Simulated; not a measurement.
# O3TiLa, a composed functional: a self-consistent calculation at fixed positions

Program: an electronic-structure code (development build), plane waves with its own PAW datasets. The cell matches entry 4124868 of the Crystallography Open Database, at 1.037 times its volume per atom.

## Input

Lengths are in Å, energies in eV and positions fractional. Keys for the starting density, mixing and convergence are left out.

```yaml
crystal:
  lattice:
    - [3.968325, 0.0, 0.0]
    - [0.0, 3.968325, 0.0]
    - [0.0, 0.0, 3.968325]
  atoms:
    - { symbol: O, position: [0.5, 0.5, 0.0] }
    - { symbol: O, position: [0.0, 0.5, 0.5] }
    - { symbol: O, position: [0.5, 0.0, 0.5] }
    - { symbol: Ti, position: [0.5, 0.5, 0.5] }
    - { symbol: La, position: [0.0, 0.0, 0.0] }
kpoints:
  mp_grid: { grid: [3, 3, 3], shift: [0, 0, 0] }
magnetization:
  spin_polarized: false
scf:
  occupations: { method: fermi_dirac, width: 0.0132 }
hamiltonian:
  pseudopotentials: { kind: paw }
  xc: { exchange: pbe, correlation: pbe, exx: { coeff: 0.165 } }
basis:
  ecutwfc: 420
```

## Result

The hybrid ran on the mesh above. Its free energy and density were then corrected to a 5×5×5 mesh, by adding the change that a PBE run showed between the two meshes.

- Free energy: -10462.1055 eV per cell, -2092.4211 eV per atom (its zero depends on the PAW datasets)
- Valence electrons: 41
- k-points at the start of the run: 4
- Spin: not polarised

Electrons near each atom are the smooth valence density's integral over a sphere (radii in Å: O 0.95, Ti 1.40, La 1.40). The spheres may overlap, only waves up to 11 Å⁻¹ are summed, and the values aren't ionic charges.

| Atom | Electrons |
|---|---|
| O 1 | 5.75 |
| O 2 | 5.75 |
| O 3 | 5.75 |
| Ti 4 | 11.95 |
| La 5 | 8.06 |

Long-wave Fourier components of the smooth valence density, as the integral over the cell of the density times exp(-iG·r), in electrons:

| h k l | d, Å | Re | Im |
|---|---|---|---|
| 0 0 1 | 3.968 | -8.04 | 0.00 |
| 0 1 0 | 3.968 | -8.04 | 0.00 |
| 1 0 0 | 3.968 | -8.04 | 0.00 |
| 0 1 1 | 2.806 | 6.04 | 0.00 |
| 0 1 -1 | 2.806 | 6.04 | 0.00 |
| 1 0 1 | 2.806 | 6.04 | 0.00 |
| 1 0 -1 | 2.806 | 6.04 | 0.00 |
| 1 1 0 | 2.806 | 6.04 | 0.00 |
| 1 -1 0 | 2.806 | 6.04 | 0.00 |
| 1 1 1 | 2.291 | 7.44 | 0.00 |
| 1 1 -1 | 2.291 | 7.44 | 0.00 |
| 1 -1 1 | 2.291 | 7.44 | 0.00 |
| 1 -1 -1 | 2.291 | 7.44 | 0.00 |
| 0 0 2 | 1.984 | 15.1 | 0.00 |

This state isn't known to be the ground state.
